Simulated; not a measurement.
# Hf6B6Ni4, r2SCAN: a self-consistent calculation at fixed positions

Program: an electronic-structure code (development build), plane waves with its own PAW datasets. The cell is a known structure type with other elements put in, at an estimated volume. It was generated, and needn't be a real material.

## Input

Lengths are in Å, energies in eV and positions fractional. Keys for the starting density, mixing and convergence are left out.

```yaml
crystal:
  lattice:
    - [3.58229, 0.0, 0.0]
    - [1.791145, -4.610877, 0.0]
    - [0.0, 0.0, -12.158839]
  atoms:
    - { symbol: Hf, position: [0.1337, 0.7326, 0.75] }
    - { symbol: Hf, position: [0.8663, 0.2674, 0.25] }
    - { symbol: B, position: [0.8342, 0.3316, 0.75] }
    - { symbol: B, position: [0.1658, 0.6684, 0.25] }
    - { symbol: B, position: [0.109, 0.782, 0.9612] }
    - { symbol: B, position: [0.891, 0.218, 0.4612] }
    - { symbol: B, position: [0.891, 0.218, 0.0388] }
    - { symbol: B, position: [0.109, 0.782, 0.5388] }
    - { symbol: Ni, position: [0.7166, 0.5668, 0.9156] }
    - { symbol: Ni, position: [0.2834, 0.4332, 0.4156] }
    - { symbol: Ni, position: [0.2834, 0.4332, 0.0844] }
    - { symbol: Ni, position: [0.7166, 0.5668, 0.5844] }
    - { symbol: Hf, position: [0.4268, 0.1464, 0.8823] }
    - { symbol: Hf, position: [0.5732, 0.8536, 0.3823] }
    - { symbol: Hf, position: [0.5732, 0.8536, 0.1177] }
    - { symbol: Hf, position: [0.4268, 0.1464, 0.6177] }
kpoints:
  mp_grid: { grid: [5, 4, 2], shift: [0.0, 0.5, 0.0] }
magnetization:
  spin_polarized: false
scf:
  occupations: { method: fermi_dirac }
  lower_state_search: "off"
hamiltonian:
  pseudopotentials: { kind: paw }
  xc: r2scan
basis:
  ecutwfc: 500
```

## Result

- Free energy: -118728.3554 eV per cell, -7420.5222 eV per atom (its zero depends on the PAW datasets)
- Energy extrapolated to zero smearing: -118728.1464 eV per cell
- Valence electrons: 246
- k-points at the start of the run: 20
- Spin: not polarised

Electrons near each atom are the smooth valence density's integral over a sphere (radii in Å: Hf 1.40, B 1.15, Ni 1.38). The spheres may overlap, only waves up to 11 Å⁻¹ are summed, and the values aren't ionic charges.

| Atom | Electrons |
|---|---|
| Hf 1 | 24.05 |
| Hf 2 | 24.05 |
| B 3 | 2.83 |
| B 4 | 2.83 |
| B 5 | 2.83 |
| B 6 | 2.83 |
| B 7 | 2.83 |
| B 8 | 2.83 |
| Ni 9 | 18.24 |
| Ni 10 | 18.24 |
| Ni 11 | 18.24 |
| Ni 12 | 18.24 |
| Hf 13 | 24.10 |
| Hf 14 | 24.10 |
| Hf 15 | 24.10 |
| Hf 16 | 24.10 |

Long-wave Fourier components of the smooth valence density, as its integral over the cell times exp(-iG·r), in electrons:

| h k l | d, Å | Re | Im |
|---|---|---|---|
| 0 0 2 | 6.079 | -1.60 | 0.00 |
| 0 1 0 | 4.611 | -10.8 | 0.00 |
| 0 1 1 | 4.311 | -7.85 | 0.00 |
| 0 1 -1 | 4.311 | 7.85 | 0.00 |
| 0 1 2 | 3.674 | -14.8 | 0.00 |
| 0 1 -2 | 3.674 | -14.8 | 0.00 |
| 1 0 0 | 3.339 | -47.1 | 0.00 |
| 1 1 0 | 3.339 | -47.1 | 0.00 |
| 1 0 1 | 3.220 | 19.2 | 0.00 |
| 1 0 -1 | 3.220 | -19.2 | 0.00 |
| 1 1 1 | 3.220 | -19.2 | 0.00 |
| 1 1 -1 | 3.220 | 19.2 | 0.00 |
| 0 1 3 | 3.044 | 50.7 | 0.00 |
| 0 1 -3 | 3.044 | -50.7 | 0.00 |

This state isn't known to be the ground state.
